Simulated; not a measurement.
# Na2As4In2K4, RPBE: a self-consistent calculation at fixed positions

Program: an electronic-structure code (development build), plane waves with its own PAW datasets. The cell is a slab in vacuum. It was generated, and needn't be a real material.

## Input

Lengths are in Å, energies in eV and positions fractional. Keys for the starting density, mixing and convergence are left out.

```yaml
crystal:
  lattice:
    - [8.752014, 0.0, 0.0]
    - [2.094527, -6.159867, 0.0]
    - [0.0, 0.0, 13.474124]
  atoms:
    - { symbol: Na, position: [0.096146, 0.223133, 0.118173] }
    - { symbol: Na, position: [0.091425, 0.703845, 0.127373] }
    - { symbol: As, position: [0.833415, 0.590961, 0.044965] }
    - { symbol: As, position: [0.370494, 0.333496, 0.206301] }
    - { symbol: As, position: [0.501133, 0.768324, 0.382059] }
    - { symbol: As, position: [0.026724, 0.007045, 0.287687] }
    - { symbol: In, position: [0.261594, 0.651045, 0.356165] }
    - { symbol: In, position: [0.253653, 0.149301, 0.349713] }
    - { symbol: K, position: [0.458447, 0.791225, 0.150702] }
    - { symbol: K, position: [0.709854, 0.132227, 0.100566] }
    - { symbol: K, position: [0.885406, 0.577635, 0.312118] }
    - { symbol: K, position: [0.619244, 0.218058, 0.38599] }
kpoints:
  mp_grid: { grid: [2, 3, 1], shift: [0.5, 0.0, 0.0] }
magnetization:
  spin_polarized: false
scf:
  occupations: { method: methfessel_paxton, width: 0.0127 }
  lower_state_search: "off"
hamiltonian:
  pseudopotentials: { kind: paw }
  xc: rpbe
basis:
  ecutwfc: 420
```

## Result

- Free energy: -39808.5294 eV per cell, -3317.3775 eV per atom (its zero depends on the PAW datasets)
- Energy extrapolated to zero smearing: -39808.5294 eV per cell
- Valence electrons: 140
- k-points at the start of the run: 3
- Spin: not polarised

Electrons near each atom are the smooth valence density's integral over a sphere (radii in Å: Na 1.40, As 1.40, In 1.40, K 1.40). The spheres may overlap, only waves up to 11 Å⁻¹ are summed, and the values aren't ionic charges.

| Atom | Electrons |
|---|---|
| Na 1 | 8.33 |
| Na 2 | 8.34 |
| As 3 | 13.82 |
| As 4 | 14.06 |
| As 5 | 14.06 |
| As 6 | 14.06 |
| In 7 | 11.51 |
| In 8 | 11.50 |
| K 9 | 7.87 |
| K 10 | 7.84 |
| K 11 | 7.85 |
| K 12 | 7.85 |

Long-wave Fourier components of the smooth valence density, as the integral over the cell of the density times exp(-iG·r), in electrons:

| h k l | d, Å | Re | Im |
|---|---|---|---|
| 0 0 1 | 13.474 | 3.53 | -100 |
| 1 0 0 | 8.286 | 0.47 | -16.8 |
| 1 0 1 | 7.058 | -4.32 | 16.1 |
| 1 0 -1 | 7.058 | 40.3 | 15.7 |
| 0 0 2 | 6.737 | -21.7 | 9.24 |
| 0 1 0 | 6.160 | -2.40 | 6.37 |
| 1 1 0 | 5.944 | -4.61 | -6.27 |
| 0 1 1 | 5.602 | -11.0 | -6.15 |
| 0 1 -1 | 5.602 | -11.4 | 0.44 |
| 1 1 1 | 5.438 | -13.5 | 2.58 |
| 1 1 -1 | 5.438 | -12.0 | 7.12 |
| 1 0 2 | 5.227 | 8.70 | 12.1 |
| 1 0 -2 | 5.227 | -11.9 | 38.5 |
| 0 1 2 | 4.546 | -18.7 | 18.0 |

This state isn't known to be the ground state.
